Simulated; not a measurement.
# Cs2Tm2Zn2Te6, r2SCAN: a self-consistent calculation at fixed positions

Program: an electronic-structure code (development build), plane waves with its own PAW datasets. The cell is strained, with displaced atoms. It was generated, and needn't be a real material.

## Input

Lengths are in Å, energies in eV and positions fractional. Keys for the starting density, mixing and convergence are left out.

```yaml
crystal:
  lattice:
    - [4.291728, 0.151588, 0.002245]
    - [1.854481, -8.49941, -0.063435]
    - [-0.005948, -0.08897, -11.280325]
  atoms:
    - { symbol: Cs, position: [0.733838, 0.508097, 0.744169] }
    - { symbol: Cs, position: [0.262144, 0.494325, 0.246985] }
    - { symbol: Tm, position: [0.012217, 0.9939, 0.999969] }
    - { symbol: Tm, position: [0.994702, 0.995804, 0.499282] }
    - { symbol: Zn, position: [0.464113, 0.081047, 0.752032] }
    - { symbol: Zn, position: [0.537802, 0.920988, 0.253258] }
    - { symbol: Te, position: [0.382688, 0.242739, 0.948903] }
    - { symbol: Te, position: [0.634188, 0.760799, 0.448261] }
    - { symbol: Te, position: [0.615647, 0.754186, 0.060031] }
    - { symbol: Te, position: [0.36099, 0.241169, 0.551841] }
    - { symbol: Te, position: [0.067382, 0.880798, 0.753092] }
    - { symbol: Te, position: [0.93907, 0.111952, 0.252209] }
kpoints:
  mp_grid: { grid: [4, 2, 2], shift: [0.0, 0.5, 0.5] }
magnetization:
  spin_polarized: false
scf:
  occupations: { method: fermi_dirac }
  lower_state_search: standard
hamiltonian:
  pseudopotentials: { kind: paw }
  xc: r2scan
basis:
  ecutwfc: 500
```

## Result

- Free energy: -85850.2013 eV per cell, -7154.1834 eV per atom (its zero depends on the PAW datasets)
- Energy extrapolated to zero smearing: -85849.8800 eV per cell
- Valence electrons: 184
- k-points at the start of the run: 8
- Spin: not polarised

Electrons near each atom are the smooth valence density's integral over a sphere (radii in Å: Cs 1.40, Tm 1.40, Zn 1.40, Te 1.40). The spheres may overlap, only waves up to 11 Å⁻¹ are summed, and the values aren't ionic charges.

| Atom | Electrons |
|---|---|
| Cs 1 | 6.69 |
| Cs 2 | 6.69 |
| Tm 3 | 20.83 |
| Tm 4 | 20.87 |
| Zn 5 | 11.22 |
| Zn 6 | 11.29 |
| Te 7 | 14.20 |
| Te 8 | 14.26 |
| Te 9 | 14.23 |
| Te 10 | 14.22 |
| Te 11 | 14.24 |
| Te 12 | 14.26 |

Long-wave Fourier components of the smooth valence density, as its integral over the cell times exp(-iG·r), in electrons:

| h k l | d, Å | Re | Im |
|---|---|---|---|
| 0 0 1 | 11.279 | -0.40 | -0.90 |
| 0 1 0 | 8.559 | 72.9 | 1.89 |
| 0 1 1 | 6.869 | 9.38 | -0.45 |
| 0 1 -1 | 6.768 | -10.6 | 0.69 |
| 0 0 2 | 5.640 | 21.8 | -0.08 |
| 0 1 2 | 4.743 | 15.2 | 2.17 |
| 0 1 -2 | 4.676 | 13.6 | -2.28 |
| 0 2 0 | 4.279 | 12.0 | 2.08 |
| 1 0 0 | 4.225 | 5.35 | -1.47 |
| 1 1 0 | 4.090 | 5.36 | 0.25 |
| 0 2 1 | 4.022 | -4.79 | -0.89 |
| 0 2 -1 | 3.981 | 4.55 | 0.61 |
| 1 0 -1 | 3.962 | -17.0 | -2.64 |
| 1 0 1 | 3.952 | 13.5 | -2.32 |

This state isn't known to be the ground state.
